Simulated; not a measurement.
# S2P2Tb2, PBE: a self-consistent calculation at fixed positions

Program: an electronic-structure code (development build), plane waves with its own PAW datasets. The cell is a known structure type with other elements put in, then strained and with its atoms displaced. It was generated, and needn't be a real material.

## Input

Lengths are in Å, energies in eV and positions fractional. Keys for the starting density, mixing and convergence are left out.

```yaml
crystal:
  lattice:
    - [4.093039, -0.013127, 0.00797]
    - [-0.013127, 3.976256, -0.015897]
    - [0.014118, -0.02816, 7.223345]
  atoms:
    - { symbol: S, position: [0.263421, 0.23908, 0.652193] }
    - { symbol: S, position: [0.739566, 0.728107, 0.362864] }
    - { symbol: P, position: [0.77175, 0.256697, 0.988601] }
    - { symbol: P, position: [0.245275, 0.731505, 0.000456] }
    - { symbol: Tb, position: [0.288677, 0.237637, 0.225874], spin: 6.0 }
    - { symbol: Tb, position: [0.734433, 0.739057, 0.763665], spin: -6.0 }
kpoints:
  mp_grid: { grid: [5, 5, 3], shift: [0.0, 0.0, 0.0] }
magnetization:
  spin_polarized: true
scf:
  occupations: { method: fermi_dirac }
hamiltonian:
  pseudopotentials: { kind: paw }
  xc: pbe
basis:
  ecutwfc: 420
```

## Result

- Free energy: -23208.7944 eV per cell, -3868.1324 eV per atom (its zero depends on the PAW datasets)
- Energy extrapolated to zero smearing: -23208.6552 eV per cell
- Valence electrons: 60
- k-points at the start of the run: 38
- Spin: collinear
- Total spin moment of the cell: about -0.1 μB

Electrons near each atom are the smooth valence density's integral over a sphere (radii in Å: S 1.32, P 1.39, Tb 1.40). The spheres may overlap, only waves up to 11 Å⁻¹ are summed, and the values aren't ionic charges. The spin moments are the program's own, from other spheres that don't overlap.

| Atom | Electrons | Spin moment, μB |
|---|---|---|
| S 1 | 5.23 | -0.06 |
| S 2 | 5.23 | 0.02 |
| P 3 | 4.69 | -0.01 |
| P 4 | 4.69 | 0.00 |
| Tb 5 | 16.91 | 5.92 |
| Tb 6 | 16.94 | -5.93 |

Long-wave Fourier components of the smooth valence density, as its integral over the cell times exp(-iG·r), in electrons:

| h k l | d, Å | Re | Im |
|---|---|---|---|
| 0 0 1 | 7.223 | 5.99 | 0.72 |
| 1 0 0 | 4.093 | -4.90 | 0.35 |
| 0 1 0 | 3.976 | -0.59 | -0.01 |
| 0 0 2 | 3.612 | -22.1 | -1.18 |
| 1 0 1 | 3.567 | -20.0 | 0.70 |
| 1 0 -1 | 3.555 | 20.2 | -2.86 |
| 0 1 -1 | 3.495 | 19.8 | 0.26 |
| 0 1 1 | 3.472 | -20.0 | -2.40 |
| 1 -1 0 | 2.861 | 23.1 | -3.42 |
| 1 1 0 | 2.843 | -23.2 | -0.51 |
| 1 0 2 | 2.713 | -5.63 | 0.43 |
| 1 0 -2 | 2.703 | 13.1 | -0.85 |
| 0 1 -2 | 2.684 | 8.57 | 0.88 |
| 1 -1 1 | 2.668 | -6.19 | 0.66 |

This state isn't known to be the ground state. An open f shell has many self-consistent states, and a run often ends in a higher one.
